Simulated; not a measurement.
# Li4O8V2, PBE: a self-consistent calculation at fixed positions

Program: an electronic-structure code (development build), plane waves with its own PAW datasets. The cell is a known structure type with other elements put in, then strained and with its atoms displaced. It was generated, and needn't be a real material.

## Input

Lengths are in Å, energies in eV and positions fractional. Keys for the starting density, mixing and convergence are left out.

```yaml
crystal:
  lattice:
    - [4.826645, 2.880763, -0.080722]
    - [4.873115, -2.956995, 0.043542]
    - [0.067811, 0.103955, -5.074486]
  atoms:
    - { symbol: Li, position: [0.187032, 0.467943, 0.795926] }
    - { symbol: Li, position: [0.538444, 0.814212, 0.692621] }
    - { symbol: Li, position: [0.814315, 0.539306, 0.193722] }
    - { symbol: Li, position: [0.462197, 0.185696, 0.317272] }
    - { symbol: O, position: [0.493968, 0.223932, 0.613014] }
    - { symbol: O, position: [0.756594, 0.514717, 0.881657] }
    - { symbol: O, position: [0.510318, 0.755371, 0.375998] }
    - { symbol: O, position: [0.241086, 0.481061, 0.108721] }
    - { symbol: O, position: [0.026621, 0.196148, 0.43609] }
    - { symbol: O, position: [0.819696, 0.96446, 0.070172] }
    - { symbol: O, position: [0.971686, 0.800796, 0.557275] }
    - { symbol: O, position: [0.185532, 0.031372, 0.944497] }
    - { symbol: V, position: [0.829327, 0.17409, 0.758341] }
    - { symbol: V, position: [0.172848, 0.831633, 0.25575] }
kpoints:
  mp_grid: { grid: [4, 4, 4], shift: [0.0, 0.5, 0.5] }
magnetization:
  spin_polarized: false
scf:
  occupations: { method: fermi_dirac }
  lower_state_search: "off"
hamiltonian:
  pseudopotentials: { kind: paw }
  xc: pbe
basis:
  ecutwfc: 420
```

## Result

- Free energy: -11187.0904 eV per cell, -799.0779 eV per atom (its zero depends on the PAW datasets)
- Energy extrapolated to zero smearing: -11186.9152 eV per cell
- Valence electrons: 86
- k-points at the start of the run: 32
- Spin: not polarised

Electrons near each atom are the smooth valence density's integral over a sphere (radii in Å: Li 1.40, O 0.95, V 1.40). The spheres may overlap, only waves up to 11 Å⁻¹ are summed, and the values aren't ionic charges.

| Atom | Electrons |
|---|---|
| Li 1 | 4.31 |
| Li 2 | 4.11 |
| Li 3 | 4.38 |
| Li 4 | 4.58 |
| O 5 | 5.63 |
| O 6 | 5.62 |
| O 7 | 5.64 |
| O 8 | 5.58 |
| O 9 | 5.55 |
| O 10 | 5.53 |
| O 11 | 5.55 |
| O 12 | 5.54 |
| V 13 | 12.81 |
| V 14 | 13.00 |

Long-wave Fourier components of the smooth valence density, as its integral over the cell times exp(-iG·r), in electrons:

| h k l | d, Å | Re | Im |
|---|---|---|---|
| 0 0 1 | 5.071 | -0.02 | -0.61 |
| 0 1 0 | 5.035 | 11.6 | 0.01 |
| 1 0 0 | 4.963 | 11.9 | 0.06 |
| 1 1 0 | 4.849 | 15.9 | -0.53 |
| 1 0 1 | 3.629 | -12.2 | 0.14 |
| 0 1 -1 | 3.622 | -20.9 | 0.16 |
| 1 1 1 | 3.536 | 0.39 | -0.84 |
| 0 1 1 | 3.526 | 12.4 | -1.14 |
| 1 1 -1 | 3.474 | 1.05 | -0.09 |
| 1 0 -1 | 3.470 | 20.7 | 0.42 |
| 1 -1 0 | 2.917 | -0.59 | -0.27 |
| 1 2 0 | 2.847 | 15.1 | 0.43 |
| 2 1 0 | 2.808 | 15.1 | 0.12 |
| 1 -1 1 | 2.575 | -1.40 | -0.31 |

This state isn't known to be the ground state.
